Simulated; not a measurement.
# Cu2O2, r2SCAN: a self-consistent calculation at fixed positions

Program: an electronic-structure code (development build), plane waves with its own PAW datasets. The cell is a known structure type with other elements put in, at an estimated volume. It was generated, and needn't be a real material.

## Input

Lengths are in Å, energies in eV and positions fractional. Keys for the starting density, mixing and convergence are left out.

```yaml
crystal:
  lattice:
    - [2.28393227, 2.28393227, 0.0]
    - [-2.28393227, 2.28393227, 0.0]
    - [0.0, 0.0, 4.56786455]
  atoms:
    - { symbol: Cu, position: [0.0, 0.0, 0.0], spin: 1.0 }
    - { symbol: Cu, position: [0.5, 0.5, 0.5], spin: 1.0 }
    - { symbol: O, position: [0.5, 0.0, 0.25] }
    - { symbol: O, position: [0.0, 0.5, 0.75] }
kpoints:
  mp_grid: { grid: [6, 6, 4], shift: [0.0, 0.0, 0.0] }
magnetization:
  spin_polarized: true
scf:
  occupations: { method: fermi_dirac }
hamiltonian:
  pseudopotentials: { kind: paw }
  xc: r2scan
basis:
  ecutwfc: 500
```

## Result

- Free energy: -14396.5795 eV per cell, -3599.1449 eV per atom (its zero depends on the PAW datasets)
- Energy extrapolated to zero smearing: -14396.5244 eV per cell
- Valence electrons: 50
- k-points at the start of the run: 30
- Spin: collinear
- Total spin moment of the cell: about 1.8 μB

Electrons near each atom are the smooth valence density's integral over a sphere (radii in Å: Cu 1.40, O 0.95). The spheres may overlap, only waves up to 11 Å⁻¹ are summed, and the values aren't ionic charges. The spin moments are the program's own, from other spheres that don't overlap.

| Atom | Electrons | Spin moment, μB |
|---|---|---|
| Cu 1 | 18.84 | 0.58 |
| Cu 2 | 18.84 | 0.58 |
| O 3 | 5.67 | 0.33 |
| O 4 | 5.67 | 0.33 |

Long-wave Fourier components of the smooth valence density, as its integral over the cell times exp(-iG·r), in electrons:

| h k l | d, Å | Re | Im |
|---|---|---|---|
| 0 1 1 | 2.637 | 27.2 | -8.15 |
| 0 1 -1 | 2.637 | 27.2 | 8.15 |
| 1 0 1 | 2.637 | 27.2 | 8.15 |
| 1 0 -1 | 2.637 | 27.2 | -8.15 |
| 0 0 2 | 2.284 | 18.0 | 0.00 |
| 1 1 0 | 2.284 | 18.0 | 0.00 |
| 1 -1 0 | 2.284 | 18.0 | 0.00 |
| 1 1 2 | 1.615 | 22.9 | 0.00 |
| 1 1 -2 | 1.615 | 22.9 | 0.00 |
| 1 -1 2 | 1.615 | 22.9 | 0.00 |
| 1 -1 -2 | 1.615 | 22.9 | 0.00 |
| 0 2 0 | 1.615 | 22.9 | 0.00 |
| 2 0 0 | 1.615 | 22.9 | 0.00 |
| 0 1 3 | 1.377 | 15.5 | 2.85 |

This state isn't known to be the ground state.
